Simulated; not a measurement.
# ScOs, PBEsol: a self-consistent calculation at fixed positions

Program: an electronic-structure code (development build), plane waves with its own PAW datasets. The cell is a known structure type with other elements put in, then strained and with its atoms displaced. It was generated, and needn't be a real material.

## Input

Lengths are in Å, energies in eV and positions fractional. Keys for the starting density, mixing and convergence are left out.

```yaml
crystal:
  lattice:
    - [3.254483, 0.004595, 0.006105]
    - [0.004595, 3.260261, 0.002033]
    - [0.006105, 0.002033, 3.262627]
  atoms:
    - { symbol: Sc, position: [0.610033, 0.512591, 0.47915] }
    - { symbol: Os, position: [0.051848, 0.903426, 0.919721] }
kpoints:
  mp_grid: { grid: [6, 6, 6], shift: [0.0, 0.5, 0.0] }
magnetization:
  spin_polarized: false
scf:
  occupations: { method: gaussian, width: 0.0227 }
  lower_state_search: "off"
hamiltonian:
  pseudopotentials: { kind: paw }
  xc: pbesol
basis:
  ecutwfc: 420
```

## Result

- Free energy: -13362.3205 eV per cell, -6681.1603 eV per atom (its zero depends on the PAW datasets)
- Energy extrapolated to zero smearing: -13362.3202 eV per cell
- Valence electrons: 27
- k-points at the start of the run: 108
- Spin: not polarised

Electrons near each atom are the smooth valence density's integral over a sphere (radii in Å: Sc 1.40, Os 1.40). The spheres may overlap, only waves up to 11 Å⁻¹ are summed, and the values aren't ionic charges.

| Atom | Electrons |
|---|---|
| Sc 1 | 10.06 |
| Os 2 | 14.87 |

Long-wave Fourier components of the smooth valence density, as its integral over the cell times exp(-iG·r), in electrons:

| h k l | d, Å | Re | Im |
|---|---|---|---|
| 0 0 1 | 3.263 | 1.88 | 3.92 |
| 0 1 0 | 3.260 | 1.28 | 6.24 |
| 1 0 0 | 3.255 | 4.12 | 1.22 |
| 1 0 1 | 2.308 | 10.5 | -1.42 |
| 0 1 1 | 2.308 | 7.71 | 6.07 |
| 1 1 0 | 2.307 | 9.71 | -1.57 |
| 0 1 -1 | 2.305 | 11.3 | -0.35 |
| 1 -1 0 | 2.300 | 7.85 | -8.02 |
| 1 0 -1 | 2.300 | 7.66 | -8.33 |
| 1 1 1 | 1.887 | 0.18 | 5.40 |
| 1 -1 1 | 1.881 | 0.80 | -0.16 |
| 1 1 -1 | 1.880 | 2.07 | 1.91 |
| 1 -1 -1 | 1.878 | -2.12 | -1.93 |
| 0 0 2 | 1.631 | 4.44 | 3.43 |

This state isn't known to be the ground state.
